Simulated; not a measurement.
# SbS4Cu3, a composed functional: a self-consistent calculation at fixed positions

Program: an electronic-structure code (development build), plane waves with its own PAW datasets. The cell matches entry 1538022 of the Crystallography Open Database, at 0.972 times its volume per atom.

## Input

Lengths are in Å, energies in eV and positions fractional. Keys for the starting density, mixing and convergence are left out.

```yaml
crystal:
  lattice:
    - [-2.66460374, 2.66460374, 5.32920749]
    - [2.66460374, -2.66460374, 5.32920749]
    - [2.66460374, 2.66460374, -5.32920749]
  atoms:
    - { symbol: Sb, position: [0.0, 0.0, 0.0] }
    - { symbol: S, position: [0.375, 0.375, 0.5] }
    - { symbol: S, position: [0.625, 0.125, 0.0] }
    - { symbol: S, position: [0.875, 0.875, 0.5] }
    - { symbol: S, position: [0.125, 0.625, 0.0] }
    - { symbol: Cu, position: [0.75, 0.25, 0.5] }
    - { symbol: Cu, position: [0.25, 0.75, 0.5] }
    - { symbol: Cu, position: [0.5, 0.5, 0.0] }
kpoints:
  mp_grid: { grid: [4, 4, 5], shift: [0.0, 0.0, 0.0] }
magnetization:
  spin_polarized: false
scf:
  occupations: { method: fermi_dirac }
  lower_state_search: "off"
hamiltonian:
  pseudopotentials: { kind: paw }
  xc: { exchange: { b88: 0.14, rpw86: 0.86 }, correlation: lda }
basis:
  ecutwfc: 420
```

## Result

- Free energy: -30364.3211 eV per cell, -3795.5401 eV per atom (its zero depends on the PAW datasets)
- Energy extrapolated to zero smearing: -30364.3150 eV per cell
- Valence electrons: 96
- k-points at the start of the run: 27
- Spin: not polarised

Electrons near each atom are the smooth valence density's integral over a sphere (radii in Å: Sb 1.40, S 1.32, Cu 1.40). The spheres may overlap, only waves up to 11 Å⁻¹ are summed, and the values aren't ionic charges.

| Atom | Electrons |
|---|---|
| Sb 1 | 13.51 |
| S 2 | 5.58 |
| S 3 | 5.58 |
| S 4 | 5.58 |
| S 5 | 5.58 |
| Cu 6 | 18.79 |
| Cu 7 | 18.79 |
| Cu 8 | 18.79 |

Long-wave Fourier components of the smooth valence density, as its integral over the cell times exp(-iG·r), in electrons:

| h k l | d, Å | Re | Im |
|---|---|---|---|
| 1 1 -1 | 5.329 | -5.11 | 0.00 |
| 0 1 0 | 4.767 | -5.29 | 0.00 |
| 0 1 -1 | 4.767 | -5.29 | 0.00 |
| 1 0 0 | 4.767 | -5.29 | 0.00 |
| 1 0 -1 | 4.767 | -5.29 | 0.00 |
| 0 0 1 | 3.768 | -5.71 | 0.00 |
| 1 -1 0 | 3.768 | -5.71 | 0.00 |
| 0 2 -1 | 3.077 | 53.3 | -11.2 |
| 1 1 0 | 3.077 | 53.3 | 11.2 |
| 1 1 -2 | 3.077 | 53.3 | 11.2 |
| 2 0 -1 | 3.077 | 53.3 | -11.2 |
| 1 2 -2 | 2.956 | -5.92 | 0.00 |
| 1 2 -1 | 2.956 | -5.92 | 0.00 |
| 2 1 -2 | 2.956 | -5.92 | 0.00 |

This state isn't known to be the ground state.
